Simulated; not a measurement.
# WBr6, r2SCAN: a self-consistent calculation at fixed positions

Program: an electronic-structure code (development build), plane waves with its own PAW datasets. The cell is a known structure type with other elements put in, at an estimated volume. It was generated, and needn't be a real material.

## Input

Lengths are in Å, energies in eV and positions fractional. Keys for the starting density, mixing and convergence are left out.

```yaml
crystal:
  lattice:
    - [3.194135, 5.532402, 0.0]
    - [-3.194135, 5.532402, 0.0]
    - [-3.194135, 1.84413, 5.834229]
  atoms:
    - { symbol: W, position: [0.0, 0.0, 0.0] }
    - { symbol: Br, position: [0.375, 0.84, 0.24] }
    - { symbol: Br, position: [0.785, 0.135, 0.24] }
    - { symbol: Br, position: [0.08, 0.545, 0.24] }
    - { symbol: Br, position: [0.625, 0.16, 0.76] }
    - { symbol: Br, position: [0.215, 0.865, 0.76] }
    - { symbol: Br, position: [0.92, 0.455, 0.76] }
kpoints:
  mp_grid: { grid: [4, 4, 3], shift: [0.0, 0.0, 0.0] }
magnetization:
  spin_polarized: false
scf:
  occupations: { method: gaussian, width: 0.0194 }
  lower_state_search: "off"
hamiltonian:
  pseudopotentials: { kind: paw }
  xc: r2scan
basis:
  ecutwfc: 500
```

## Result

- Free energy: -27157.5448 eV per cell, -3879.6493 eV per atom (its zero depends on the PAW datasets)
- Energy extrapolated to zero smearing: -27157.5448 eV per cell
- Valence electrons: 56
- k-points at the start of the run: 26
- Spin: not polarised

Electrons near each atom are the smooth valence density's integral over a sphere (radii in Å: W 1.40, Br 1.40). The spheres may overlap, only waves up to 11 Å⁻¹ are summed, and the values aren't ionic charges.

| Atom | Electrons |
|---|---|
| W 1 | 12.79 |
| Br 2 | 6.21 |
| Br 3 | 6.21 |
| Br 4 | 6.20 |
| Br 5 | 6.21 |
| Br 6 | 6.21 |
| Br 7 | 6.20 |

Long-wave Fourier components of the smooth valence density, as its integral over the cell times exp(-iG·r), in electrons:

| h k l | d, Å | Re | Im |
|---|---|---|---|
| 0 0 1 | 5.834 | 13.5 | 0.00 |
| 1 0 0 | 5.275 | 14.9 | 0.00 |
| 0 1 1 | 5.275 | 14.9 | 0.00 |
| 1 1 0 | 5.275 | 14.9 | 0.00 |
| 1 1 1 | 4.676 | 12.5 | 0.00 |
| 0 1 0 | 4.676 | 12.5 | 0.00 |
| 1 0 -1 | 4.676 | 12.5 | 0.00 |
| 0 1 2 | 3.432 | 6.80 | 0.00 |
| 1 0 1 | 3.432 | 6.80 | 0.00 |
| 1 1 -1 | 3.432 | 6.80 | 0.00 |
| 1 2 1 | 3.194 | -1.18 | 0.00 |
| 1 -1 -1 | 3.194 | -1.18 | 0.00 |
| 2 1 0 | 3.194 | -1.18 | 0.00 |
| 0 1 -1 | 2.958 | 4.99 | 0.00 |

This state isn't known to be the ground state.
